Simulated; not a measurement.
# CoPtBi6, r2SCAN: a self-consistent calculation at fixed positions

Program: an electronic-structure code (development build), plane waves with its own PAW datasets. The cell is a known structure type with other elements put in, then strained and with its atoms displaced. It was generated, and needn't be a real material.

## Input

Lengths are in Å, energies in eV and positions fractional. Keys for the starting density, mixing and convergence are left out.

```yaml
crystal:
  lattice:
    - [6.828964, 0.010191, 0.016543]
    - [-3.405657, 5.912731, -0.013387]
    - [0.009786, -3.950808, 6.470777]
  atoms:
    - { symbol: Co, position: [0.99629, 0.984217, 0.999481] }
    - { symbol: Pt, position: [0.503927, 0.964216, 0.482831] }
    - { symbol: Bi, position: [0.294577, 0.167257, 0.74268] }
    - { symbol: Bi, position: [0.567345, 0.833321, 0.741947] }
    - { symbol: Bi, position: [0.878488, 0.449417, 0.760184] }
    - { symbol: Bi, position: [0.716164, 0.857375, 0.297642] }
    - { symbol: Bi, position: [0.423906, 0.180962, 0.290794] }
    - { symbol: Bi, position: [0.104962, 0.547904, 0.286024] }
kpoints:
  mp_grid: { grid: [3, 4, 3], shift: [0.0, 0.5, 0.5] }
magnetization:
  spin_polarized: false
scf:
  occupations: { method: fermi_dirac }
  lower_state_search: "off"
hamiltonian:
  pseudopotentials: { kind: paw }
  xc: r2scan
basis:
  ecutwfc: 500
```

## Result

- Free energy: -92127.8163 eV per cell, -11515.9770 eV per atom (its zero depends on the PAW datasets)
- Energy extrapolated to zero smearing: -92127.6977 eV per cell
- Valence electrons: 125
- k-points at the start of the run: 18
- Spin: not polarised

Electrons near each atom are the smooth valence density's integral over a sphere (radii in Å: Co 1.39, Pt 1.40, Bi 1.40). The spheres may overlap, only waves up to 11 Å⁻¹ are summed, and the values aren't ionic charges.

| Atom | Electrons |
|---|---|
| Co 1 | 16.12 |
| Pt 2 | 17.85 |
| Bi 3 | 12.76 |
| Bi 4 | 12.77 |
| Bi 5 | 12.76 |
| Bi 6 | 13.18 |
| Bi 7 | 12.74 |
| Bi 8 | 12.82 |

Long-wave Fourier components of the smooth valence density, as its integral over the cell times exp(-iG·r), in electrons:

| h k l | d, Å | Re | Im |
|---|---|---|---|
| 0 0 1 | 6.467 | -10.3 | -0.39 |
| 1 0 0 | 5.670 | -9.36 | 1.28 |
| 0 1 -1 | 5.663 | -7.87 | -1.12 |
| 1 -1 0 | 5.643 | -6.39 | 2.27 |
| 1 -1 1 | 5.057 | 32.1 | -4.77 |
| 0 1 0 | 5.048 | 31.1 | 3.13 |
| 1 0 -1 | 5.048 | 35.3 | 0.78 |
| 1 0 1 | 3.759 | 26.6 | 0.07 |
| 0 1 -2 | 3.755 | 26.8 | 3.98 |
| 1 -1 -1 | 3.739 | 22.7 | -6.24 |
| 1 1 -1 | 3.421 | -0.21 | -1.05 |
| 2 -1 0 | 3.414 | -5.83 | -5.67 |
| 1 -2 1 | 3.412 | 5.22 | -6.47 |
| 1 -1 2 | 3.251 | 6.20 | -1.69 |

This state isn't known to be the ground state.
